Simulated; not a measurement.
# CoPd, PBE: a self-consistent calculation at fixed positions

Program: an electronic-structure code (development build), plane waves with its own PAW datasets. The cell is a known structure type with other elements put in, at an estimated volume. It was generated, and needn't be a real material.

## Input

Lengths are in Å, energies in eV and positions fractional. Keys for the starting density, mixing and convergence are left out.

```yaml
crystal:
  lattice:
    - [3.015094, 0.0, 0.0]
    - [0.0, 3.015094, 0.0]
    - [0.0, 0.0, 3.015094]
  atoms:
    - { symbol: Co, position: [0.0, 0.0, 0.0] }
    - { symbol: Pd, position: [0.5, 0.5, 0.5] }
kpoints:
  mp_grid: { grid: [6, 6, 6], shift: [0.0, 0.0, 0.0] }
magnetization:
  spin_polarized: false
scf:
  occupations: { method: fermi_dirac }
  lower_state_search: "off"
hamiltonian:
  pseudopotentials: { kind: paw }
  xc: pbe
basis:
  ecutwfc: 420
```

## Result

- Free energy: -12098.2999 eV per cell, -6049.1500 eV per atom (its zero depends on the PAW datasets)
- Energy extrapolated to zero smearing: -12098.2126 eV per cell
- Valence electrons: 35
- k-points at the start of the run: 20
- Spin: not polarised

Electrons near each atom are the smooth valence density's integral over a sphere (radii in Å: Co 1.39, Pd 1.40). The spheres may overlap, only waves up to 11 Å⁻¹ are summed, and the values aren't ionic charges.

| Atom | Electrons |
|---|---|
| Co 1 | 16.57 |
| Pd 2 | 17.45 |

Long-wave Fourier components of the smooth valence density, as the integral over the cell of the density times exp(-iG·r), in electrons:

| h k l | d, Å | Re | Im |
|---|---|---|---|
| 0 0 1 | 3.015 | 0.94 | 0.00 |
| 0 1 0 | 3.015 | 0.94 | 0.00 |
| 1 0 0 | 3.015 | 0.94 | 0.00 |
| 0 1 1 | 2.132 | 18.1 | 0.00 |
| 0 1 -1 | 2.132 | 18.1 | 0.00 |
| 1 0 1 | 2.132 | 18.1 | 0.00 |
| 1 0 -1 | 2.132 | 18.1 | 0.00 |
| 1 1 0 | 2.132 | 18.1 | 0.00 |
| 1 -1 0 | 2.132 | 18.1 | 0.00 |
| 1 1 1 | 1.741 | 2.57 | 0.00 |
| 1 1 -1 | 1.741 | 2.57 | 0.00 |
| 1 -1 1 | 1.741 | 2.57 | 0.00 |
| 1 -1 -1 | 1.741 | 2.57 | 0.00 |
| 0 0 2 | 1.508 | 11.5 | 0.00 |

This state isn't known to be the ground state. Spin polarisation was switched off, and a magnetic state may lie much lower.
